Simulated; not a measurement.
# Pb2Ir5Ni, r2SCAN: a self-consistent calculation at fixed positions

Program: an electronic-structure code (development build), plane waves with its own PAW datasets. The cell is a crystal's, with a point defect. It was generated, and needn't be a real material.

## Input

Lengths are in Å, energies in eV and positions fractional. Keys for the starting density, mixing and convergence are left out.

```yaml
crystal:
  lattice:
    - [3.005478, -0.009922, 5.047205]
    - [5.958159, 0.034343, 0.030213]
    - [1.504272, 4.77454, -2.533715]
  atoms:
    - { symbol: Pb, position: [0.975511, 0.998125, 0.988749] }
    - { symbol: Pb, position: [0.977254, 0.519344, 0.004206] }
    - { symbol: Ir, position: [0.493642, 0.002997, 0.016611] }
    - { symbol: Ni, position: [0.495943, 0.485702, 0.026864] }
    - { symbol: Ir, position: [0.012744, 0.152147, 0.502448] }
    - { symbol: Ir, position: [0.027596, 0.609556, 0.463772] }
    - { symbol: Ir, position: [0.556584, 0.093611, 0.481591] }
    - { symbol: Ir, position: [0.57028, 0.555647, 0.530629] }
kpoints:
  mp_grid: { grid: [4, 4, 4], shift: [0.0, 0.5, 0.5] }
magnetization:
  spin_polarized: false
scf:
  occupations: { method: fermi_dirac }
  lower_state_search: "off"
hamiltonian:
  pseudopotentials: { kind: paw }
  xc: r2scan
basis:
  ecutwfc: 500
```

## Result

- Free energy: -89424.9950 eV per cell, -11178.1244 eV per atom (its zero depends on the PAW datasets)
- Energy extrapolated to zero smearing: -89424.8469 eV per cell
- Valence electrons: 131
- k-points at the start of the run: 32
- Spin: not polarised

Electrons near each atom are the smooth valence density's integral over a sphere (radii in Å: Pb 1.40, Ir 1.40, Ni 1.38). The spheres may overlap, only waves up to 11 Å⁻¹ are summed, and the values aren't ionic charges.

| Atom | Electrons |
|---|---|
| Pb 1 | 12.21 |
| Pb 2 | 12.20 |
| Ir 3 | 15.84 |
| Ni 4 | 17.36 |
| Ir 5 | 15.87 |
| Ir 6 | 15.86 |
| Ir 7 | 15.82 |
| Ir 8 | 15.82 |

Long-wave Fourier components of the smooth valence density, as its integral over the cell times exp(-iG·r), in electrons:

| h k l | d, Å | Re | Im |
|---|---|---|---|
| 1 1 0 | 5.150 | 1.57 | 3.09 |
| 0 0 1 | 4.752 | -3.34 | -5.45 |
| 0 1 1 | 4.526 | 1.53 | 6.22 |
| 0 1 0 | 4.467 | -6.37 | -5.52 |
| 1 0 -1 | 4.467 | -9.04 | -5.59 |
| 1 0 0 | 4.427 | -6.89 | 8.98 |
| 1 1 1 | 3.501 | 7.86 | 6.49 |
| 1 1 -1 | 3.484 | -1.91 | -0.83 |
| 1 -1 -1 | 2.910 | 7.34 | -6.36 |
| 1 2 1 | 2.852 | -3.37 | 0.52 |
| 1 2 0 | 2.833 | -16.4 | -2.23 |
| 2 1 -1 | 2.808 | -1.65 | -1.52 |
| 2 1 0 | 2.802 | -5.30 | -0.79 |
| 0 1 2 | 2.711 | -5.78 | 0.74 |

This state isn't known to be the ground state.
